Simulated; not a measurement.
# Tb2As2, a composed functional: a self-consistent calculation at fixed positions

Program: an electronic-structure code (development build), plane waves with its own PAW datasets. The cell is strained, with displaced atoms. It was generated, and needn't be a real material.

## Input

Lengths are in Å, energies in eV and positions fractional. Keys for the starting density, mixing and convergence are left out.

```yaml
crystal:
  lattice:
    - [-2.763288, -0.061915, 2.805646]
    - [2.892462, 0.061105, 2.93482]
    - [0.12302, 5.693534, -0.000811]
  atoms:
    - { symbol: Tb, position: [0.021101, 0.986728, 0.509521] }
    - { symbol: Tb, position: [0.470714, 0.488559, 0.996696] }
    - { symbol: As, position: [0.005192, 0.984807, 0.998626] }
    - { symbol: As, position: [0.518356, 0.499788, 0.495182] }
kpoints:
  mp_grid: { grid: [5, 5, 3], shift: [0.5, 0.5, 0.5] }
magnetization:
  spin_polarized: false
scf:
  occupations: { method: fermi_dirac, width: 0.0576 }
  lower_state_search: "off"
hamiltonian:
  pseudopotentials: { kind: paw }
  xc: { exchange: { pbe: 0.18, rpw86: 0.82 }, correlation: pbesol }
basis:
  ecutwfc: 420
```

## Result

- Free energy: -29791.0130 eV per cell, -7447.7533 eV per atom (its zero depends on the PAW datasets)
- Energy extrapolated to zero smearing: -29790.9184 eV per cell
- Valence electrons: 68
- k-points at the start of the run: 38
- Spin: not polarised

Electrons near each atom are the smooth valence density's integral over a sphere (radii in Å: Tb 1.40, As 1.40). The spheres may overlap, only waves up to 11 Å⁻¹ are summed, and the values aren't ionic charges.

| Atom | Electrons |
|---|---|
| Tb 1 | 16.92 |
| Tb 2 | 16.93 |
| As 3 | 14.32 |
| As 4 | 14.30 |

Long-wave Fourier components of the smooth valence density, as its integral over the cell times exp(-iG·r), in electrons:

| h k l | d, Å | Re | Im |
|---|---|---|---|
| 0 0 1 | 5.689 | 0.03 | 1.01 |
| 0 1 0 | 4.119 | -0.07 | 1.31 |
| 1 0 0 | 3.936 | 0.18 | -3.40 |
| 0 1 1 | 3.385 | -3.42 | 0.02 |
| 0 1 -1 | 3.289 | -3.21 | -1.79 |
| 1 0 -1 | 3.286 | -3.23 | -3.14 |
| 1 0 1 | 3.190 | -2.73 | -1.30 |
| 1 1 0 | 2.868 | 41.6 | 1.77 |
| 0 0 2 | 2.845 | 41.7 | -0.10 |
| 1 -1 0 | 2.824 | 41.1 | -3.52 |
| 1 -1 -1 | 2.574 | 0.09 | 2.58 |
| 1 1 -1 | 2.563 | -0.20 | 4.02 |
| 1 1 1 | 2.559 | -0.32 | 5.27 |
| 1 -1 1 | 2.487 | 0.25 | 3.69 |

This state isn't known to be the ground state.
